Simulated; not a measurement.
# Cl11BrCs4V4, r2SCAN: a self-consistent calculation at fixed positions

Program: an electronic-structure code (development build), plane waves with its own PAW datasets. The cell is a crystal's, with a point defect. It was generated, and needn't be a real material.

## Input

Lengths are in Å, energies in eV and positions fractional. Keys for the starting density, mixing and convergence are left out.

```yaml
crystal:
  lattice:
    - [3.407816, 6.265335, 0.164071]
    - [-3.56051, 6.353493, 0.152779]
    - [0.018842, 0.305227, 11.371464]
  atoms:
    - { symbol: Cl, position: [0.122356, 0.189784, 0.143498] }
    - { symbol: Cl, position: [0.123017, 0.178804, 0.632976] }
    - { symbol: Cl, position: [0.82554, 0.329946, 0.387244] }
    - { symbol: Cl, position: [0.822601, 0.327679, 0.878161] }
    - { symbol: Br, position: [0.66044, 0.218048, 0.120581] }
    - { symbol: Cl, position: [0.6592, 0.157001, 0.614267] }
    - { symbol: Cl, position: [0.840222, 0.819138, 0.368989] }
    - { symbol: Cl, position: [0.789038, 0.845456, 0.878017] }
    - { symbol: Cl, position: [0.189411, 0.680489, 0.111203] }
    - { symbol: Cl, position: [0.162214, 0.70784, 0.614199] }
    - { symbol: Cl, position: [0.317007, 0.850393, 0.367545] }
    - { symbol: Cl, position: [0.317686, 0.84574, 0.870859] }
    - { symbol: Cs, position: [0.65602, 0.639046, 0.135744] }
    - { symbol: Cs, position: [0.630385, 0.699401, 0.6338] }
    - { symbol: Cs, position: [0.31698, 0.320213, 0.360553] }
    - { symbol: Cs, position: [0.290469, 0.327504, 0.852428] }
    - { symbol: V, position: [0.969268, 0.019698, 0.993166], spin: 2.0 }
    - { symbol: V, position: [0.980076, 0.006848, 0.510221], spin: 2.0 }
    - { symbol: V, position: [0.01787, 0.996045, 0.248289], spin: 2.0 }
    - { symbol: V, position: [0.012289, 0.008133, 0.764947], spin: 2.0 }
kpoints:
  mp_grid: { grid: [3, 3, 2], shift: [0.5, 0.5, 0.5] }
magnetization:
  spin_polarized: true
scf:
  occupations: { method: fermi_dirac, width: 0.0677 }
hamiltonian:
  pseudopotentials: { kind: paw }
  xc: r2scan
basis:
  ecutwfc: 500
```

## Result

- Free energy: -49159.7001 eV per cell, -2457.9850 eV per atom (its zero depends on the PAW datasets)
- Energy extrapolated to zero smearing: -49159.7001 eV per cell
- Valence electrons: 172
- k-points at the start of the run: 9
- Spin: collinear
- Total spin moment of the cell: about 0.0 μB

Electrons near each atom are the smooth valence density's integral over a sphere (radii in Å: Cl 1.28, Br 1.40, Cs 1.40, V 1.40). The spheres may overlap, only waves up to 11 Å⁻¹ are summed, and the values aren't ionic charges. The spin moments are the program's own, from other spheres that don't overlap.

| Atom | Electrons | Spin moment, μB |
|---|---|---|
| Cl 1 | 6.37 | 0.03 |
| Cl 2 | 6.36 | 0.01 |
| Cl 3 | 6.30 | -0.01 |
| Cl 4 | 6.38 | -0.01 |
| Br 5 | 6.31 | -0.02 |
| Cl 6 | 6.34 | -0.03 |
| Cl 7 | 6.26 | 0.01 |
| Cl 8 | 6.24 | 0.00 |
| Cl 9 | 6.30 | 0.00 |
| Cl 10 | 6.39 | -0.03 |
| Cl 11 | 6.34 | 0.02 |
| Cl 12 | 6.38 | 0.03 |
| Cs 13 | 6.73 | 0.00 |
| Cs 14 | 6.70 | 0.00 |
| Cs 15 | 6.70 | 0.00 |
| Cs 16 | 6.70 | 0.00 |
| V 17 | 12.26 | -2.14 |
| V 18 | 12.39 | -2.13 |
| V 19 | 12.27 | 2.16 |
| V 20 | 12.32 | 2.10 |

Long-wave Fourier components of the smooth valence density, as its integral over the cell times exp(-iG·r), in electrons:

| h k l | d, Å | Re | Im |
|---|---|---|---|
| 0 0 1 | 11.360 | 0.50 | 1.00 |
| 1 1 0 | 6.301 | 47.6 | -7.09 |
| 0 1 0 | 6.162 | 45.5 | -3.36 |
| 1 0 0 | 6.034 | 45.2 | 0.95 |
| 0 0 2 | 5.680 | -3.40 | 1.69 |
| 1 1 1 | 5.636 | 2.00 | -3.12 |
| 0 1 1 | 5.467 | -2.30 | 3.26 |
| 1 0 1 | 5.393 | -0.27 | 1.41 |
| 1 1 -1 | 5.393 | 2.65 | -0.67 |
| 0 1 -1 | 5.368 | -1.94 | -6.23 |
| 1 0 -1 | 5.267 | 1.05 | 0.56 |
| 1 1 2 | 4.332 | 3.25 | 0.66 |
| 0 1 2 | 4.222 | 0.78 | 3.48 |
| 1 0 2 | 4.196 | 1.27 | 10.3 |

This state isn't known to be the ground state.
